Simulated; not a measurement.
# Se4I4P4, a composed functional: a self-consistent calculation at fixed positions

Program: an electronic-structure code (development build), plane waves with its own PAW datasets. The cell is a known structure type with other elements put in, then strained and with its atoms displaced. It was generated, and needn't be a real material.

## Input

Lengths are in Å, energies in eV and positions fractional. Keys for the starting density, mixing and convergence are left out.

```yaml
crystal:
  lattice:
    - [8.706043, -0.005512, -0.019819]
    - [-0.002612, 4.110633, -0.001512]
    - [-0.671684, -0.003109, 9.576033]
  atoms:
    - { symbol: Se, position: [0.092843, 0.045442, 0.183097] }
    - { symbol: Se, position: [0.397359, 0.525891, 0.315832] }
    - { symbol: Se, position: [0.894737, 0.95737, 0.819718] }
    - { symbol: Se, position: [0.591625, 0.449687, 0.67933] }
    - { symbol: I, position: [0.274151, 0.48083, 0.919973] }
    - { symbol: I, position: [0.218588, 0.972461, 0.582786] }
    - { symbol: I, position: [0.724966, 0.520602, 0.08895] }
    - { symbol: I, position: [0.776579, 0.018595, 0.418357] }
    - { symbol: P, position: [0.355207, 0.143541, 0.14257] }
    - { symbol: P, position: [0.139662, 0.650787, 0.359964] }
    - { symbol: P, position: [0.637194, 0.868367, 0.863334] }
    - { symbol: P, position: [0.862275, 0.358286, 0.648143] }
kpoints:
  mp_grid: { grid: [2, 5, 2], shift: [0.5, 0.5, 0.0] }
magnetization:
  spin_polarized: false
scf:
  occupations: { method: fermi_dirac }
  lower_state_search: "off"
hamiltonian:
  pseudopotentials: { kind: paw }
  xc: { exchange: slater, correlation: pbe }
basis:
  ecutwfc: 420
```

## Result

- Free energy: -53403.6614 eV per cell, -4450.3051 eV per atom (its zero depends on the PAW datasets)
- Energy extrapolated to zero smearing: -53403.6605 eV per cell
- Valence electrons: 152
- k-points at the start of the run: 10
- Spin: not polarised

Electrons near each atom are the smooth valence density's integral over a sphere (radii in Å: Se 1.40, I 1.40, P 1.39). The spheres may overlap, only waves up to 11 Å⁻¹ are summed, and the values aren't ionic charges.

| Atom | Electrons |
|---|---|
| Se 1 | 14.92 |
| Se 2 | 14.97 |
| Se 3 | 14.96 |
| Se 4 | 14.83 |
| I 5 | 14.99 |
| I 6 | 15.00 |
| I 7 | 14.97 |
| I 8 | 14.97 |
| P 9 | 4.30 |
| P 10 | 4.28 |
| P 11 | 4.18 |
| P 12 | 4.21 |

Long-wave Fourier components of the smooth valence density, as its integral over the cell times exp(-iG·r), in electrons:

| h k l | d, Å | Re | Im |
|---|---|---|---|
| 0 0 1 | 9.575 | -0.04 | -0.96 |
| 1 0 0 | 8.683 | 0.74 | 0.01 |
| 1 0 -1 | 6.677 | 15.2 | 0.84 |
| 1 0 1 | 6.213 | -5.46 | -0.42 |
| 0 0 2 | 4.787 | -10.7 | -0.93 |
| 2 0 0 | 4.342 | -33.5 | 0.34 |
| 1 0 -2 | 4.327 | 0.25 | -0.92 |
| 0 1 0 | 4.111 | -0.03 | -1.34 |
| 1 0 2 | 4.070 | 0.46 | -0.24 |
| 2 0 -1 | 4.066 | -0.88 | 0.57 |
| 2 0 1 | 3.851 | -0.33 | 1.62 |
| 0 1 -1 | 3.778 | -16.5 | -0.92 |
| 0 1 1 | 3.776 | -18.1 | 1.19 |
| 1 -1 0 | 3.717 | 42.2 | 0.40 |

This state isn't known to be the ground state.
